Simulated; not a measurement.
# MgSbF6, Hartree-Fock: a self-consistent calculation at fixed positions

Program: an electronic-structure code (development build), plane waves with its own PAW datasets. The cell is a known structure type with other elements put in, then strained and with its atoms displaced. It was generated, and needn't be a real material.

## Input

Lengths are in Å, energies in eV and positions fractional. Keys for the starting density, mixing and convergence are left out.

```yaml
crystal:
  lattice:
    - [2.543859, 4.404895, -0.017275]
    - [-2.644253, 4.462858, -0.023386]
    - [-2.605372, 1.486129, 4.574347]
  atoms:
    - { symbol: Mg, position: [0.003684, 0.034972, 0.004971] }
    - { symbol: Sb, position: [0.48756, 0.008996, 0.514606] }
    - { symbol: F, position: [0.237405, 0.878667, 0.769064] }
    - { symbol: F, position: [0.889567, 0.483162, 0.772736] }
    - { symbol: F, position: [0.616061, 0.112655, 0.777882] }
    - { symbol: F, position: [0.736428, 0.166291, 0.265371] }
    - { symbol: F, position: [0.083738, 0.529201, 0.201419] }
    - { symbol: F, position: [0.417894, 0.85832, 0.255708] }
kpoints:
  mp_grid: { grid: [3, 3, 2], shift: [0, 0, 0] }
magnetization:
  spin_polarized: false
scf:
  occupations: { method: fermi_dirac }
hamiltonian:
  pseudopotentials: { kind: paw }
  xc: hf
basis:
  ecutwfc: 420
```

## Result

The hybrid ran on the mesh above. Its free energy and density were then corrected to a 4×5×4 mesh, by adding the change that a PBE run showed between the two meshes.

- Free energy: -13138.1186 eV per cell, -1642.2648 eV per atom (its zero depends on the PAW datasets)
- Valence electrons: 67
- k-points at the start of the run: 10
- Spin: not polarised

Electrons near each atom are the smooth valence density's integral over a sphere (radii in Å: Mg 1.40, Sb 1.40, F 0.96). The spheres may overlap, only waves up to 11 Å⁻¹ are summed, and the values aren't ionic charges.

| Atom | Electrons |
|---|---|
| Mg 1 | 9.85 |
| Sb 2 | 13.07 |
| F 3 | 6.87 |
| F 4 | 6.88 |
| F 5 | 6.86 |
| F 6 | 6.84 |
| F 7 | 6.82 |
| F 8 | 6.85 |

Long-wave Fourier components of the smooth valence density, as its integral over the cell times exp(-iG·r), in electrons:

| h k l | d, Å | Re | Im |
|---|---|---|---|
| 0 0 1 | 4.584 | 1.08 | 0.84 |
| 0 1 1 | 4.287 | -3.74 | 1.89 |
| 1 1 0 | 4.230 | -4.13 | -3.11 |
| 1 0 0 | 4.217 | -2.51 | 0.95 |
| 0 1 0 | 3.789 | 21.2 | -2.08 |
| 1 0 -1 | 3.731 | 20.8 | -0.59 |
| 1 1 1 | 3.710 | 18.8 | -1.74 |
| 1 1 -1 | 2.729 | 9.60 | 0.38 |
| 0 1 2 | 2.728 | 11.8 | 0.54 |
| 1 0 1 | 2.713 | 14.8 | 0.02 |
| 1 -1 -1 | 2.594 | -0.97 | 1.15 |
| 1 2 1 | 2.593 | -2.66 | -3.80 |
| 2 1 0 | 2.543 | 1.07 | -0.84 |
| 0 1 -1 | 2.357 | -2.98 | -2.51 |

This state isn't known to be the ground state.
